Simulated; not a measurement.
# O2B2TeCl, revPBE with spin-orbit coupling: a self-consistent calculation at fixed positions

Program: an electronic-structure code (development build), plane waves with its own PAW datasets. The cell is a crystal's, with a point defect. It was generated, and needn't be a real material.

## Input

Lengths are in Å, energies in eV and positions fractional. Keys for the starting density, mixing and convergence are left out.

```yaml
crystal:
  lattice:
    - [3.248156, 0.034329, -0.067293]
    - [0.034329, 3.153351, -0.071416]
    - [-0.178408, -0.189339, 8.337573]
  atoms:
    - { symbol: O, position: [0.028699, 0.565275, 0.256203] }
    - { symbol: O, position: [0.510397, 0.000258, 0.766815] }
    - { symbol: B, position: [0.996749, 0.067659, 0.996489] }
    - { symbol: B, position: [0.582274, 0.46586, 0.004356] }
    - { symbol: Te, position: [0.072907, 0.560623, 0.640376] }
    - { symbol: Cl, position: [0.439013, 0.930483, 0.356611] }
kpoints:
  mp_grid: { grid: [6, 6, 2], shift: [0.5, 0.0, 0.0] }
magnetization:
  noncollinear: true
  spin_orbit: true
scf:
  occupations: { method: fermi_dirac }
hamiltonian:
  pseudopotentials: { kind: paw_fr }
  xc: revpbe
basis:
  ecutwfc: 420
```

## Result

- Free energy: -9509.3278 eV per cell, -1584.8880 eV per atom (its zero depends on the PAW datasets)
- Energy extrapolated to zero smearing: -9509.2822 eV per cell
- Valence electrons: 41
- k-points at the start of the run: 36
- Spin: spinor wavefunctions, with every site's spin moment under 0.01 μB

Electrons near each atom are the smooth valence density's integral over a sphere (radii in Å: O 0.95, B 1.15, Te 1.40, Cl 1.28). The spheres may overlap, only waves up to 11 Å⁻¹ are summed, and the values aren't ionic charges.

| Atom | Electrons |
|---|---|
| O 1 | 5.36 |
| O 2 | 5.47 |
| B 3 | 2.23 |
| B 4 | 2.23 |
| Te 5 | 13.86 |
| Cl 6 | 6.10 |

Long-wave Fourier components of the smooth valence density, as its integral over the cell times exp(-iG·r), in electrons:

| h k l | d, Å | Re | Im |
|---|---|---|---|
| 0 0 1 | 8.326 | -7.53 | 6.24 |
| 0 0 2 | 4.163 | -9.60 | -5.31 |
| 1 0 0 | 3.245 | 5.46 | -5.55 |
| 0 1 0 | 3.150 | -5.34 | 6.01 |
| 1 0 -1 | 3.067 | -4.94 | 3.83 |
| 0 1 -1 | 2.991 | 3.90 | -3.29 |
| 1 0 1 | 2.982 | -2.65 | 4.38 |
| 0 1 1 | 2.904 | 4.18 | -4.32 |
| 0 0 3 | 2.775 | 11.7 | 2.94 |
| 1 0 -2 | 2.612 | 1.86 | 11.9 |
| 0 1 -2 | 2.568 | -1.23 | -13.0 |
| 1 0 2 | 2.510 | -3.17 | -7.93 |
| 0 1 2 | 2.460 | 2.23 | 6.97 |
| 1 1 0 | 2.284 | -11.6 | 5.50 |

This state isn't known to be the ground state.
